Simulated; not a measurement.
# Te4Ce2, PBE: a self-consistent calculation at fixed positions

Program: an electronic-structure code (development build), plane waves with its own PAW datasets. The cell is strained, with displaced atoms. It was generated, and needn't be a real material.

## Input

Lengths are in Å, energies in eV and positions fractional. Keys for the starting density, mixing and convergence are left out.

```yaml
crystal:
  lattice:
    - [4.455586, 0.003118, -0.027056]
    - [0.003118, 4.343287, -0.022477]
    - [-0.05459, -0.045351, 8.822184]
  atoms:
    - { symbol: Te, position: [0.053934, 0.984553, 0.99483] }
    - { symbol: Te, position: [0.472308, 0.555409, 0.999141] }
    - { symbol: Te, position: [0.486859, 0.040946, 0.626972] }
    - { symbol: Te, position: [0.01182, 0.526402, 0.362825] }
    - { symbol: Ce, position: [0.508009, 0.982447, 0.261264] }
    - { symbol: Ce, position: [0.006481, 0.433203, 0.752826] }
kpoints:
  mp_grid: { grid: [4, 4, 2], shift: [0.0, 0.0, 0.0] }
magnetization:
  spin_polarized: false
scf:
  occupations: { method: fermi_dirac }
  lower_state_search: "off"
hamiltonian:
  pseudopotentials: { kind: paw }
  xc: pbe
basis:
  ecutwfc: 420
```

## Result

- Free energy: -41076.7652 eV per cell, -6846.1275 eV per atom (its zero depends on the PAW datasets)
- Energy extrapolated to zero smearing: -41076.5533 eV per cell
- Valence electrons: 88
- k-points at the start of the run: 20
- Spin: not polarised

Electrons near each atom are the smooth valence density's integral over a sphere (radii in Å: Te 1.40, Ce 1.40). The spheres may overlap, only waves up to 11 Å⁻¹ are summed, and the values aren't ionic charges.

| Atom | Electrons |
|---|---|
| Te 1 | 14.33 |
| Te 2 | 14.32 |
| Te 3 | 14.23 |
| Te 4 | 14.20 |
| Ce 5 | 9.37 |
| Ce 6 | 9.42 |

Long-wave Fourier components of the smooth valence density, as its integral over the cell times exp(-iG·r), in electrons:

| h k l | d, Å | Re | Im |
|---|---|---|---|
| 0 0 1 | 8.821 | 9.05 | -0.05 |
| 1 0 0 | 4.455 | -0.48 | -8.06 |
| 0 0 2 | 4.411 | 7.44 | 2.11 |
| 0 1 0 | 4.343 | 1.01 | 2.01 |
| 1 0 -1 | 3.997 | -0.12 | -1.22 |
| 1 0 1 | 3.957 | 1.44 | -8.06 |
| 0 1 -1 | 3.913 | -7.30 | 1.33 |
| 0 1 1 | 3.881 | 6.57 | 10.0 |
| 1 0 -2 | 3.154 | -1.82 | -24.4 |
| 1 0 2 | 3.115 | -1.58 | 14.6 |
| 1 1 0 | 3.112 | -9.40 | -2.15 |
| 0 1 -2 | 3.111 | 5.52 | 23.4 |
| 1 -1 0 | 3.108 | -10.7 | -0.42 |
| 0 1 2 | 3.079 | -2.73 | -12.3 |

This state isn't known to be the ground state.
